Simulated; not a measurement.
# Rh7SeO16Mg4, r2SCAN: a self-consistent calculation at fixed positions

Program: an electronic-structure code (development build), plane waves with its own PAW datasets. The cell is a crystal's, with a point defect. It was generated, and needn't be a real material.

## Input

Lengths are in Å, energies in eV and positions fractional. Keys for the starting density, mixing and convergence are left out.

```yaml
crystal:
  lattice:
    - [-4.316394, 8.828985, 4.232308]
    - [4.41132, -0.076888, 4.48101]
    - [4.387671, 4.476751, -0.053239]
  atoms:
    - { symbol: Rh, position: [0.310892, 0.928757, 0.607462] }
    - { symbol: Rh, position: [0.801341, 0.440049, 0.620605] }
    - { symbol: Rh, position: [0.053323, 0.696715, 0.638013] }
    - { symbol: Rh, position: [0.561342, 0.184495, 0.614948] }
    - { symbol: Rh, position: [0.30764, 0.953389, 0.128186] }
    - { symbol: Rh, position: [0.82714, 0.434552, 0.141351] }
    - { symbol: Se, position: [0.308508, 0.44707, 0.622346] }
    - { symbol: Rh, position: [0.809839, 0.939116, 0.643484] }
    - { symbol: O, position: [0.202343, 0.549551, 0.392631] }
    - { symbol: O, position: [0.692754, 0.069182, 0.383867] }
    - { symbol: O, position: [0.19482, 0.059665, 0.875586] }
    - { symbol: O, position: [0.696872, 0.566488, 0.86808] }
    - { symbol: O, position: [0.199134, 0.561018, 0.863409] }
    - { symbol: O, position: [0.704905, 0.054155, 0.85119] }
    - { symbol: O, position: [0.444509, 0.81501, 0.875769] }
    - { symbol: O, position: [0.938732, 0.32759, 0.880034] }
    - { symbol: O, position: [0.415112, 0.795271, 0.405858] }
    - { symbol: O, position: [0.935969, 0.30644, 0.394658] }
    - { symbol: O, position: [0.42599, 0.270207, 0.913766] }
    - { symbol: O, position: [0.943118, 0.790703, 0.858699] }
    - { symbol: O, position: [0.183081, 0.035569, 0.377055] }
    - { symbol: O, position: [0.688612, 0.520395, 0.365993] }
    - { symbol: O, position: [0.436977, 0.301663, 0.389634] }
    - { symbol: O, position: [0.930598, 0.802056, 0.412966] }
    - { symbol: Mg, position: [0.993124, 0.006843, 0.022753] }
    - { symbol: Mg, position: [0.488343, 0.496764, 0.004124] }
    - { symbol: Mg, position: [0.123634, 0.373599, 0.206955] }
    - { symbol: Mg, position: [0.62075, 0.876216, 0.244575] }
kpoints:
  mp_grid: { grid: [2, 4, 4], shift: [0.5, 0.0, 0.5] }
magnetization:
  spin_polarized: false
scf:
  occupations: { method: gaussian, width: 0.0556 }
  lower_state_search: "off"
hamiltonian:
  pseudopotentials: { kind: paw }
  xc: r2scan
basis:
  ecutwfc: 500
```

## Result

- Free energy: -67178.6473 eV per cell, -2399.2374 eV per atom (its zero depends on the PAW datasets)
- Energy extrapolated to zero smearing: -67178.6427 eV per cell
- Valence electrons: 271
- k-points at the start of the run: 16
- Spin: not polarised

Electrons near each atom are the smooth valence density's integral over a sphere (radii in Å: Rh 1.40, Se 1.40, O 0.95, Mg 1.40). The spheres may overlap, only waves up to 11 Å⁻¹ are summed, and the values aren't ionic charges.

| Atom | Electrons |
|---|---|
| Rh 1 | 16.25 |
| Rh 2 | 16.07 |
| Rh 3 | 16.44 |
| Rh 4 | 16.15 |
| Rh 5 | 16.36 |
| Rh 6 | 16.28 |
| Se 7 | 15.00 |
| Rh 8 | 16.41 |
| O 9 | 5.60 |
| O 10 | 5.63 |
| O 11 | 5.61 |
| O 12 | 5.60 |
| O 13 | 5.73 |
| O 14 | 5.72 |
| O 15 | 5.62 |
| O 16 | 5.65 |
| O 17 | 5.74 |
| O 18 | 5.67 |
| O 19 | 5.69 |
| O 20 | 5.72 |
| O 21 | 5.68 |
| O 22 | 5.68 |
| O 23 | 5.62 |
| O 24 | 5.66 |
| Mg 25 | 9.41 |
| Mg 26 | 9.73 |
| Mg 27 | 9.83 |
| Mg 28 | 9.19 |

Long-wave Fourier components of the smooth valence density, as its integral over the cell times exp(-iG·r), in electrons:

| h k l | d, Å | Re | Im |
|---|---|---|---|
| 1 0 0 | 10.018 | 2.08 | -0.06 |
| 0 1 0 | 5.433 | 1.51 | -0.69 |
| 1 0 1 | 5.430 | 0.11 | -1.47 |
| 0 1 1 | 5.306 | -8.77 | -2.47 |
| 1 -1 0 | 5.198 | -25.8 | -25.1 |
| 0 0 1 | 5.161 | -24.6 | 23.5 |
| 1 1 1 | 5.082 | -37.2 | -23.3 |
| 2 0 0 | 5.009 | -25.9 | 28.7 |
| 2 0 1 | 4.462 | 5.68 | -2.28 |
| 1 1 0 | 4.442 | 0.03 | -0.13 |
| 1 -1 -1 | 4.375 | 7.26 | 4.75 |
| 2 -1 0 | 4.080 | 0.80 | -2.57 |
| 1 0 -1 | 4.045 | 5.45 | -4.08 |
| 2 1 1 | 4.021 | -4.48 | 0.02 |

This state isn't known to be the ground state.
